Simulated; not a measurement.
# Ge4Zr2, r2SCANh: a self-consistent calculation at fixed positions

Program: an electronic-structure code (development build), plane waves with its own PAW datasets. The cell is strained, with displaced atoms. It was generated, and needn't be a real material.

## Input

Lengths are in Å, energies in eV and positions fractional. Keys for the starting density, mixing and convergence are left out.

```yaml
crystal:
  lattice:
    - [3.908016, 0.054348, 0.016686]
    - [1.846618, -7.478801, -0.052644]
    - [-0.016559, -0.030631, -3.813038]
  atoms:
    - { symbol: Ge, position: [0.756203, 0.495848, 0.740914] }
    - { symbol: Ge, position: [0.256238, 0.501236, 0.254729] }
    - { symbol: Zr, position: [0.102879, 0.791802, 0.749638] }
    - { symbol: Zr, position: [0.889104, 0.213059, 0.248687] }
    - { symbol: Ge, position: [0.445507, 0.122769, 0.752419] }
    - { symbol: Ge, position: [0.568219, 0.882301, 0.247368] }
kpoints:
  mp_grid: { grid: [3, 2, 3], shift: [0, 0, 0] }
magnetization:
  spin_polarized: false
scf:
  occupations: { method: fermi_dirac }
hamiltonian:
  pseudopotentials: { kind: paw }
  xc: r2scanh
basis:
  ecutwfc: 500
```

## Result

The hybrid ran on the mesh above. Its free energy and density were then corrected to a 5×3×5 mesh, by adding the change that an r2SCAN run showed between the two meshes.

- Free energy: -25603.2833 eV per cell, -4267.2139 eV per atom (its zero depends on the PAW datasets)
- Valence electrons: 80
- k-points at the start of the run: 10
- Spin: not polarised

Electrons near each atom are the smooth valence density's integral over a sphere (radii in Å: Ge 1.40, Zr 1.40). The spheres may overlap, only waves up to 11 Å⁻¹ are summed, and the values aren't ionic charges.

| Atom | Electrons |
|---|---|
| Ge 1 | 13.02 |
| Ge 2 | 13.01 |
| Zr 3 | 9.98 |
| Zr 4 | 10.01 |
| Ge 5 | 13.14 |
| Ge 6 | 13.14 |

Long-wave Fourier components of the smooth valence density, as the integral over the cell of the density times exp(-iG·r), in electrons:

| h k l | d, Å | Re | Im |
|---|---|---|---|
| 0 1 0 | 7.503 | -1.98 | -0.62 |
| 0 0 1 | 3.813 | -0.55 | -0.02 |
| 1 0 0 | 3.807 | -8.48 | 1.19 |
| 1 1 0 | 3.755 | -8.07 | 1.30 |
| 0 2 0 | 3.752 | 9.86 | 0.75 |
| 0 1 1 | 3.421 | 2.66 | -0.06 |
| 0 1 -1 | 3.377 | -0.46 | -0.04 |
| 1 -1 0 | 3.122 | -13.7 | 0.03 |
| 1 2 0 | 3.038 | -13.7 | 0.66 |
| 1 0 -1 | 2.710 | 4.69 | -0.78 |
| 0 2 1 | 2.696 | 12.0 | -0.49 |
| 1 1 -1 | 2.681 | -5.64 | 0.46 |
| 1 0 1 | 2.678 | -5.23 | 0.37 |
| 1 1 1 | 2.670 | 5.16 | 0.00 |

This state isn't known to be the ground state.
